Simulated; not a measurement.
# Cl2CH2, PBE: a self-consistent calculation at fixed positions

Program: an electronic-structure code (development build), plane waves with its own PAW datasets. The cell is a known structure type with other elements put in, then strained and with its atoms displaced. It was generated, and needn't be a real material.

## Input

Lengths are in Å, energies in eV and positions fractional. Keys for the starting density, mixing and convergence are left out.

```yaml
crystal:
  lattice:
    - [-3.22806, 0.003163, 2.096671]
    - [3.230161, -0.003823, 2.099908]
    - [-0.005194, 5.794269, 2.097381]
  atoms:
    - { symbol: Cl, position: [0.121438, 0.115555, 0.26101] }
    - { symbol: Cl, position: [0.373908, 0.379362, 0.724586] }
    - { symbol: C, position: [0.003955, 0.989811, 0.002576] }
    - { symbol: H, position: [0.777309, 0.005702, 0.996932] }
    - { symbol: H, position: [0.969412, 0.747936, 0.00239] }
kpoints:
  mp_grid: { grid: [5, 5, 3], shift: [0.0, 0.0, 0.0] }
magnetization:
  spin_polarized: false
scf:
  occupations: { method: methfessel_paxton, width: 0.0622 }
  lower_state_search: "off"
hamiltonian:
  pseudopotentials: { kind: paw }
  xc: pbe
basis:
  ecutwfc: 420
```

## Result

- Free energy: -2440.7253 eV per cell, -488.1451 eV per atom (its zero depends on the PAW datasets)
- Energy extrapolated to zero smearing: -2440.7253 eV per cell
- Valence electrons: 20
- k-points at the start of the run: 38
- Spin: not polarised

Electrons near each atom are the smooth valence density's integral over a sphere (radii in Å: Cl 1.28, C 1.06, H 0.66). The spheres may overlap, only waves up to 11 Å⁻¹ are summed, and the values aren't ionic charges.

| Atom | Electrons |
|---|---|
| Cl 1 | 6.27 |
| Cl 2 | 6.21 |
| C 3 | 4.61 |
| H 4 | 1.16 |
| H 5 | 1.19 |

Long-wave Fourier components of the smooth valence density, as its integral over the cell times exp(-iG·r), in electrons:

| h k l | d, Å | Re | Im |
|---|---|---|---|
| 0 0 1 | 5.795 | 3.74 | -0.09 |
| 0 1 0 | 3.370 | 3.29 | -4.52 |
| 0 1 1 | 3.367 | 3.54 | -4.38 |
| 1 0 1 | 3.367 | 3.62 | -4.26 |
| 1 0 0 | 3.365 | 3.42 | -4.80 |
| 1 -1 0 | 3.229 | 10.1 | -0.22 |
| 0 0 2 | 2.897 | -3.06 | -0.67 |
| 1 -1 1 | 2.823 | 1.51 | -0.22 |
| 1 -1 -1 | 2.818 | 1.99 | -0.11 |
| 0 1 -1 | 2.604 | 2.59 | 5.27 |
| 1 0 2 | 2.602 | 2.09 | 5.26 |
| 0 1 2 | 2.600 | 2.01 | 5.23 |
| 1 0 -1 | 2.600 | 2.72 | 5.06 |
| 1 -1 2 | 2.159 | -1.81 | -0.49 |

This state isn't known to be the ground state.
